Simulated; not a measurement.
# KF3V, r2SCAN +U: a self-consistent calculation at fixed positions

Program: an electronic-structure code (development build), plane waves with its own PAW datasets. The cell is a known structure type with other elements put in, then strained and with its atoms displaced. It was generated, and needn't be a real material.

## Input

Lengths are in Å, energies in eV and positions fractional. Keys for the starting density, mixing and convergence are left out.

```yaml
crystal:
  lattice:
    - [3.976881, -0.13689, -0.02574]
    - [-0.13689, 4.143401, -0.06057]
    - [-0.02574, -0.06057, 4.060925]
  atoms:
    - { symbol: K, position: [0.986503, 0.99366, 0.02406], spin: 0.0 }
    - { symbol: F, position: [0.492121, 0.504179, 0.011645], spin: 0.0 }
    - { symbol: F, position: [0.00769, 0.501591, 0.480977], spin: 0.0 }
    - { symbol: F, position: [0.504308, 0.994126, 0.517033], spin: 0.0 }
    - { symbol: V, position: [0.483987, 0.498374, 0.506985], spin: 2.0 }
kpoints:
  mp_grid: { grid: [5, 4, 5], shift: [0.0, 0.0, 0.5] }
magnetization:
  spin_polarized: true
scf:
  occupations: { method: fermi_dirac }
hamiltonian:
  pseudopotentials: { kind: paw }
  xc: r2scan
  hubbard:
    projectors: all-electron-ortho-atomic
    sites: [{ species: V, l: d, u_eff: 2.09 }]
    double_counting: amf
basis:
  ecutwfc: 500
```

## Result

- Free energy: -6896.3254 eV per cell, -1379.2651 eV per atom (its zero depends on the PAW datasets)
- Energy extrapolated to zero smearing: -6896.3254 eV per cell
- Valence electrons: 43
- k-points at the start of the run: 51
- Spin: collinear
- Total spin moment of the cell: about 3.0 μB

Electrons near each atom are the smooth valence density's integral over a sphere (radii in Å: K 1.40, F 0.96, V 1.40). The spheres may overlap, only waves up to 11 Å⁻¹ are summed, and the values aren't ionic charges. The spin moments are the program's own, from other spheres that don't overlap.

| Atom | Electrons | Spin moment, μB |
|---|---|---|
| K 1 | 7.84 | 0.00 |
| F 2 | 6.79 | 0.05 |
| F 3 | 6.81 | 0.06 |
| F 4 | 6.77 | 0.04 |
| V 5 | 12.60 | 2.08 |

Eigenvalues of the Hubbard occupation matrices (spin up; spin down):

- V 5 3d: 0.10 0.11 0.99 0.99 1.00; 0.04 0.04 0.05 0.10 0.12

Long-wave Fourier components of the smooth valence density, as its integral over the cell times exp(-iG·r), in electrons:

| h k l | d, Å | Re | Im |
|---|---|---|---|
| 0 1 0 | 4.135 | -9.87 | 0.61 |
| 0 0 1 | 4.059 | -9.83 | -1.05 |
| 1 0 0 | 3.970 | -9.75 | -0.89 |
| 1 -1 0 | 2.966 | 7.79 | 1.97 |
| 0 1 -1 | 2.941 | 7.68 | -0.36 |
| 1 0 -1 | 2.859 | 7.44 | 2.98 |
| 0 1 1 | 2.854 | 7.52 | 0.70 |
| 1 0 1 | 2.818 | 7.39 | -0.83 |
| 1 1 0 | 2.772 | 7.25 | 1.85 |
| 1 -1 1 | 2.407 | 11.1 | -1.17 |
| 1 -1 -1 | 2.382 | 11.0 | -0.03 |
| 1 1 -1 | 2.322 | 10.6 | 0.12 |
| 1 1 1 | 2.257 | 10.5 | -0.94 |
| 0 2 0 | 2.067 | 21.7 | 0.39 |

This state isn't known to be the ground state.
